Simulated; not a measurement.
# I2P2Cl2, r2SCAN: a self-consistent calculation at fixed positions

Program: an electronic-structure code (development build), plane waves with its own PAW datasets. The cell is a known structure type with other elements put in, at an estimated volume. It was generated, and needn't be a real material.

## Input

Lengths are in Å, energies in eV and positions fractional. Keys for the starting density, mixing and convergence are left out.

```yaml
crystal:
  lattice:
    - [4.267285, 0.0, 0.0]
    - [0.0, 3.698314, 0.0]
    - [0.0, 0.0, 8.482082]
  atoms:
    - { symbol: I, position: [0.0, 0.5, 0.121] }
    - { symbol: I, position: [0.5, 0.0, 0.879] }
    - { symbol: P, position: [0.0, 0.0, 0.97] }
    - { symbol: P, position: [0.5, 0.5, 0.03] }
    - { symbol: Cl, position: [0.0, 0.0, 0.345] }
    - { symbol: Cl, position: [0.5, 0.5, 0.655] }
kpoints:
  mp_grid: { grid: [4, 5, 2], shift: [0.5, 0.5, 0.5] }
magnetization:
  spin_polarized: false
scf:
  occupations: { method: cold, width: 0.0723 }
  lower_state_search: "off"
hamiltonian:
  pseudopotentials: { kind: paw }
  xc: r2scan
basis:
  ecutwfc: 500
```

## Result

- Free energy: -18728.1847 eV per cell, -3121.3641 eV per atom (its zero depends on the PAW datasets)
- Energy extrapolated to zero smearing: -18728.1848 eV per cell
- Valence electrons: 58
- k-points at the start of the run: 6
- Spin: not polarised

Electrons near each atom are the smooth valence density's integral over a sphere (radii in Å: I 1.40, P 1.39, Cl 1.28). The spheres may overlap, only waves up to 11 Å⁻¹ are summed, and the values aren't ionic charges.

| Atom | Electrons |
|---|---|
| I 1 | 15.77 |
| I 2 | 15.77 |
| P 3 | 5.89 |
| P 4 | 5.89 |
| Cl 5 | 6.25 |
| Cl 6 | 6.25 |

Long-wave Fourier components of the smooth valence density, as its integral over the cell times exp(-iG·r), in electrons:

| h k l | d, Å | Re | Im |
|---|---|---|---|
| 0 0 1 | 8.482 | 23.8 | 0.00 |
| 0 0 2 | 4.241 | 3.39 | 0.00 |
| 1 0 1 | 3.812 | 0.00 | -22.9 |
| 1 0 -1 | 3.812 | 0.00 | 22.9 |
| 0 1 1 | 3.390 | 0.00 | 9.01 |
| 0 1 -1 | 3.390 | 0.00 | -9.01 |
| 1 0 2 | 3.008 | 0.00 | -12.2 |
| 1 0 -2 | 3.008 | 0.00 | 12.2 |
| 0 0 3 | 2.827 | -3.13 | 0.00 |
| 1 1 0 | 2.795 | -9.39 | 0.00 |
| 1 -1 0 | 2.795 | -9.39 | 0.00 |
| 0 1 2 | 2.787 | 0.00 | 25.7 |
| 0 1 -2 | 2.787 | 0.00 | -25.7 |
| 1 1 1 | 2.654 | -13.5 | 0.00 |

This state isn't known to be the ground state.
